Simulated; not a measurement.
# Hf2Co4Sn2, r2SCAN: a self-consistent calculation at fixed positions

Program: an electronic-structure code (development build), plane waves with its own PAW datasets. The cell is strained, with displaced atoms. It was generated, and needn't be a real material.

## Input

Lengths are in Å, energies in eV and positions fractional. Keys for the starting density, mixing and convergence are left out.

```yaml
crystal:
  lattice:
    - [-3.262563, 6.340651, 3.092128]
    - [3.127366, -0.032421, 3.021773]
    - [3.126585, 3.118156, -0.03164]
  atoms:
    - { symbol: Hf, position: [0.00763, 0.997688, 0.041814] }
    - { symbol: Hf, position: [0.524817, 0.567878, 0.976755] }
    - { symbol: Co, position: [0.094175, 0.413447, 0.220514] }
    - { symbol: Co, position: [0.660398, 0.901463, 0.237908] }
    - { symbol: Co, position: [0.340814, 0.165119, 0.763468] }
    - { symbol: Co, position: [0.848217, 0.64391, 0.712389] }
    - { symbol: Sn, position: [0.21863, 0.73557, 0.591765] }
    - { symbol: Sn, position: [0.756375, 0.242651, 0.497874] }
kpoints:
  mp_grid: { grid: [3, 5, 5], shift: [0.5, 0.0, 0.0] }
magnetization:
  spin_polarized: false
scf:
  occupations: { method: fermi_dirac, width: 0.0379 }
  lower_state_search: "off"
hamiltonian:
  pseudopotentials: { kind: paw }
  xc: r2scan
basis:
  ecutwfc: 500
```

## Result

- Free energy: -64068.5334 eV per cell, -8008.5667 eV per atom (its zero depends on the PAW datasets)
- Energy extrapolated to zero smearing: -64068.5107 eV per cell
- Valence electrons: 148
- k-points at the start of the run: 38
- Spin: not polarised

Electrons near each atom are the smooth valence density's integral over a sphere (radii in Å: Hf 1.40, Co 1.39, Sn 1.40). The spheres may overlap, only waves up to 11 Å⁻¹ are summed, and the values aren't ionic charges.

| Atom | Electrons |
|---|---|
| Hf 1 | 24.44 |
| Hf 2 | 24.06 |
| Co 3 | 17.21 |
| Co 4 | 16.98 |
| Co 5 | 16.85 |
| Co 6 | 17.17 |
| Sn 7 | 12.62 |
| Sn 8 | 12.72 |

Long-wave Fourier components of the smooth valence density, as the integral over the cell of the density times exp(-iG·r), in electrons:

| h k l | d, Å | Re | Im |
|---|---|---|---|
| 1 0 0 | 7.315 | 8.64 | 7.02 |
| 1 0 1 | 3.776 | 6.31 | -14.5 |
| 0 1 1 | 3.754 | -1.29 | -3.54 |
| 0 1 0 | 3.690 | -0.70 | 8.22 |
| 2 0 0 | 3.657 | 8.60 | -10.5 |
| 0 0 1 | 3.603 | 22.1 | 2.60 |
| 1 -1 0 | 3.602 | 24.4 | 4.52 |
| 1 1 1 | 3.554 | 22.1 | -11.4 |
| 1 -1 -1 | 3.160 | 0.99 | 1.35 |
| 2 0 1 | 3.152 | 5.31 | -25.4 |
| 1 1 0 | 3.055 | -1.73 | -2.56 |
| 2 -1 0 | 2.910 | -12.9 | -0.57 |
| 1 0 -1 | 2.872 | -10.5 | 5.95 |
| 2 1 1 | 2.832 | -1.88 | 15.6 |

This state isn't known to be the ground state. Spin polarisation was switched off, and a magnetic state may lie much lower.
